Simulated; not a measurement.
# Cd4Tm4, a composed functional: a self-consistent calculation at fixed positions

Program: an electronic-structure code (development build), plane waves with its own PAW datasets. The cell is strained, with displaced atoms. It was generated, and needn't be a real material.

## Input

Lengths are in Å, energies in eV and positions fractional. Keys for the starting density, mixing and convergence are left out.

```yaml
crystal:
  lattice:
    - [3.715301, 0.221077, -3.797172]
    - [0.260946, 7.281136, -0.181207]
    - [3.580023, 0.039869, 3.661894]
  atoms:
    - { symbol: Cd, position: [0.004806, 0.001499, 0.004064] }
    - { symbol: Cd, position: [0.992872, 0.503715, 0.018593] }
    - { symbol: Cd, position: [0.503898, 0.997388, 0.491942] }
    - { symbol: Cd, position: [0.504423, 0.499718, 0.504259] }
    - { symbol: Tm, position: [0.000319, 0.239771, 0.493642] }
    - { symbol: Tm, position: [0.00671, 0.743212, 0.490959] }
    - { symbol: Tm, position: [0.496446, 0.260216, 0.993237] }
    - { symbol: Tm, position: [0.498349, 0.743721, 0.99117] }
kpoints:
  mp_grid: { grid: [4, 3, 4], shift: [0.5, 0.0, 0.0] }
magnetization:
  spin_polarized: false
scf:
  occupations: { method: fermi_dirac }
  lower_state_search: standard
hamiltonian:
  pseudopotentials: { kind: paw }
  xc: { exchange: r2scan, correlation: pbe }
basis:
  ecutwfc: 500
```

## Result

- Free energy: -84752.6553 eV per cell, -10594.0819 eV per atom (its zero depends on the PAW datasets)
- Energy extrapolated to zero smearing: -84752.0799 eV per cell
- Valence electrons: 172
- k-points at the start of the run: 24
- Spin: not polarised

Electrons near each atom are the smooth valence density's integral over a sphere (radii in Å: Cd 1.40, Tm 1.40). The spheres may overlap, only waves up to 11 Å⁻¹ are summed, and the values aren't ionic charges.

| Atom | Electrons |
|---|---|
| Cd 1 | 18.88 |
| Cd 2 | 18.90 |
| Cd 3 | 18.88 |
| Cd 4 | 18.91 |
| Tm 5 | 20.86 |
| Tm 6 | 20.86 |
| Tm 7 | 20.86 |
| Tm 8 | 20.86 |

Long-wave Fourier components of the smooth valence density, as its integral over the cell times exp(-iG·r), in electrons:

| h k l | d, Å | Re | Im |
|---|---|---|---|
| 0 1 0 | 7.261 | -1.74 | 0.58 |
| 1 0 0 | 5.297 | -0.03 | -0.37 |
| 0 0 1 | 5.119 | -0.10 | -2.85 |
| 1 1 0 | 4.463 | 2.89 | -1.26 |
| 0 1 1 | 4.218 | -2.07 | 0.12 |
| 0 1 -1 | 4.151 | -2.30 | -0.13 |
| 1 -1 0 | 4.116 | 1.82 | -1.16 |
| 1 0 -1 | 3.724 | -9.13 | 4.86 |
| 1 0 1 | 3.639 | -8.97 | -5.56 |
| 0 2 0 | 3.631 | -8.60 | -3.30 |
| 1 1 -1 | 3.379 | 0.12 | -3.12 |
| 1 1 1 | 3.349 | 1.04 | 1.85 |
| 1 -1 -1 | 3.252 | 2.88 | -3.93 |
| 1 -1 1 | 3.166 | 1.72 | 1.09 |

This state isn't known to be the ground state.
